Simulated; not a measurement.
# Sr2Se2, a composed functional: a self-consistent calculation at fixed positions

Program: an electronic-structure code (development build), plane waves with its own PAW datasets. The cell is a slab in vacuum. It was generated, and needn't be a real material.

## Input

Lengths are in Å, energies in eV and positions fractional. Keys for the starting density, mixing and convergence are left out.

```yaml
crystal:
  lattice:
    - [4.350522, 0.0, 0.0]
    - [2.162902, 3.764253, 0.0]
    - [0.0, 0.0, 22.48856623]
  atoms:
    - { symbol: Sr, position: [0.269503, 0.23779, 0.46291923] }
    - { symbol: Sr, position: [0.527609, 0.607483, 0.62203015] }
    - { symbol: Se, position: [0.57977, 0.581038, 0.37796985] }
    - { symbol: Se, position: [0.903766, 0.901307, 0.54206688] }
kpoints:
  mp_grid: { grid: [5, 5, 1], shift: [0.5, 0.5, 0.0] }
magnetization:
  spin_polarized: false
scf:
  occupations: { method: fermi_dirac }
  lower_state_search: "off"
hamiltonian:
  pseudopotentials: { kind: paw }
  xc:
    exchange: { pbe: { weight: 1.0, kappa: 0.682, mu: 0.2438 } }
    correlation: pbe
efield:
  axis: 3
  dipole_correction: true
basis:
  ecutwfc: 420
```

## Result

- Free energy: -18073.7306 eV per cell, -4518.4326 eV per atom (its zero depends on the PAW datasets)
- Energy extrapolated to zero smearing: -18073.6533 eV per cell
- Valence electrons: 52
- k-points at the start of the run: 13
- Spin: not polarised

Electrons near each atom are the smooth valence density's integral over a sphere (radii in Å: Sr 1.40, Se 1.40). The spheres may overlap, only waves up to 11 Å⁻¹ are summed, and the values aren't ionic charges.

| Atom | Electrons |
|---|---|
| Sr 1 | 8.05 |
| Sr 2 | 7.99 |
| Se 3 | 14.77 |
| Se 4 | 15.12 |

Long-wave Fourier components of the smooth valence density, as its integral over the cell times exp(-iG·r), in electrons:

| h k l | d, Å | Re | Im |
|---|---|---|---|
| 0 0 1 | 22.489 | -43.3 | -2.41 |
| 0 0 2 | 11.244 | 22.6 | 2.68 |
| 0 0 3 | 7.496 | -1.46 | 0.39 |
| 0 0 4 | 5.622 | -10.1 | -5.92 |
| 0 0 5 | 4.498 | 9.55 | 11.1 |
| 1 0 0 | 3.772 | -6.96 | 8.29 |
| 0 1 0 | 3.764 | -4.68 | 11.1 |
| 1 1 0 | 3.761 | 8.80 | -2.77 |
| 0 0 6 | 3.748 | -1.48 | -13.1 |
| 1 0 1 | 3.720 | 2.93 | 0.21 |
| 1 0 -1 | 3.720 | 2.42 | -12.7 |
| 0 1 1 | 3.713 | -0.73 | -1.37 |
| 0 1 -1 | 3.713 | 2.30 | -15.2 |
| 1 1 1 | 3.710 | -13.2 | -0.43 |

This state isn't known to be the ground state.
